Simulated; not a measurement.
# GaSb, PBE: a self-consistent calculation at fixed positions

Program: an electronic-structure code (development build), plane waves with its own PAW datasets. The cell matches entry 9008847 of the Crystallography Open Database, at 1.007 times its volume per atom.

## Input

Lengths are in Å, energies in eV and positions fractional. Keys for the starting density, mixing and convergence are left out.

```yaml
crystal:
  lattice:
    - [0.0, 3.066033, 3.066033]
    - [3.066033, 0.0, 3.066033]
    - [3.066033, 3.066033, 0.0]
  atoms:
    - { symbol: Ga, position: [0.0, 0.0, 0.0] }
    - { symbol: Sb, position: [0.25, 0.25, 0.25] }
kpoints:
  mp_grid: { grid: [5, 5, 5], shift: [0.0, 0.0, 0.0] }
magnetization:
  spin_polarized: false
scf:
  occupations: { method: fermi_dirac }
  lower_state_search: "off"
hamiltonian:
  pseudopotentials: { kind: paw }
  xc: pbe
basis:
  ecutwfc: 420
```

## Result

- Free energy: -10267.7558 eV per cell, -5133.8779 eV per atom (its zero depends on the PAW datasets)
- Energy extrapolated to zero smearing: -10267.7529 eV per cell
- Valence electrons: 28
- k-points at the start of the run: 10
- Spin: not polarised

Electrons near each atom are the smooth valence density's integral over a sphere (radii in Å: Ga 1.40, Sb 1.40). The spheres may overlap, only waves up to 11 Å⁻¹ are summed, and the values aren't ionic charges.

| Atom | Electrons |
|---|---|
| Ga 1 | 12.06 |
| Sb 2 | 13.26 |

Long-wave Fourier components of the smooth valence density, as its integral over the cell times exp(-iG·r), in electrons:

| h k l | d, Å | Re | Im |
|---|---|---|---|
| 0 0 1 | 3.540 | 9.86 | -10.1 |
| 0 1 0 | 3.540 | 9.86 | -10.1 |
| 1 0 0 | 3.540 | 9.86 | -10.1 |
| 1 1 1 | 3.540 | 9.86 | 10.1 |
| 0 1 1 | 3.066 | 0.12 | 0.00 |
| 1 0 1 | 3.066 | 0.12 | 0.00 |
| 1 1 0 | 3.066 | 0.12 | 0.00 |
| 0 1 -1 | 2.168 | 13.8 | 0.00 |
| 1 0 -1 | 2.168 | 13.8 | 0.00 |
| 1 1 2 | 2.168 | 13.8 | 0.00 |
| 1 -1 0 | 2.168 | 13.8 | 0.00 |
| 1 2 1 | 2.168 | 13.8 | 0.00 |
| 2 1 1 | 2.168 | 13.8 | 0.00 |
| 0 1 2 | 1.849 | 6.44 | 5.24 |

This state isn't known to be the ground state.
